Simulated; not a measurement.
# O, PBE: a self-consistent calculation at fixed positions

Program: an electronic-structure code (development build), plane waves with its own PAW datasets. The system is an isolated atom, molecule or cluster in a periodic box.

## Input

Lengths are in Å, energies in eV and positions fractional. Keys for the starting density, mixing and convergence are left out.

```yaml
crystal:
  lattice:
    - [10.662417, 0.0, 0.0]
    - [0.0, 9.977712, 0.0]
    - [0.0, 0.0, 9.897819]
  atoms:
    - { symbol: O, position: [0.050796, 0.636819, 0.658585] }
kpoints:
  mp_grid: { grid: [1, 1, 1], shift: [0.0, 0.0, 0.0] }
magnetization:
  spin_polarized: false
scf:
  occupations: { method: fermi_dirac }
  lower_state_search: "off"
hamiltonian:
  pseudopotentials: { kind: paw }
  xc: pbe
basis:
  ecutwfc: 420
```

## Result

- Free energy: -560.3394 eV per cell, -560.3394 eV per atom (its zero depends on the PAW datasets)
- Energy extrapolated to zero smearing: -560.1484 eV per cell
- Valence electrons: 6
- k-points at the start of the run: 1
- Spin: not polarised

Electrons near each atom are the smooth valence density's integral over a sphere (radii in Å: O 0.95). The spheres may overlap, only waves up to 11 Å⁻¹ are summed, and the values aren't ionic charges.

| Atom | Electrons |
|---|---|
| O 1 | 5.00 |

Long-wave Fourier components of the smooth valence density, as its integral over the cell times exp(-iG·r), in electrons:

| h k l | d, Å | Re | Im |
|---|---|---|---|
| 1 0 0 | 10.662 | 5.52 | -1.82 |
| 0 1 0 | 9.978 | -3.78 | 4.39 |
| 0 0 1 | 9.898 | -3.14 | 4.86 |
| 1 1 0 | 7.285 | -2.14 | 5.19 |
| 1 -1 0 | 7.285 | -4.81 | -2.89 |
| 1 0 1 | 7.254 | -1.42 | 5.43 |
| 1 0 -1 | 7.254 | -4.37 | -3.52 |
| 0 1 1 | 7.027 | -1.57 | -5.36 |
| 0 1 -1 | 7.027 | 5.53 | 0.76 |
| 1 1 1 | 5.867 | -3.08 | -4.46 |
| 1 1 -1 | 5.867 | 5.33 | -0.98 |
| 1 -1 1 | 5.867 | 4.87 | -2.39 |
| 1 -1 -1 | 5.867 | 0.18 | 5.42 |
| 2 0 0 | 5.331 | 4.26 | -3.16 |

This state isn't known to be the ground state.
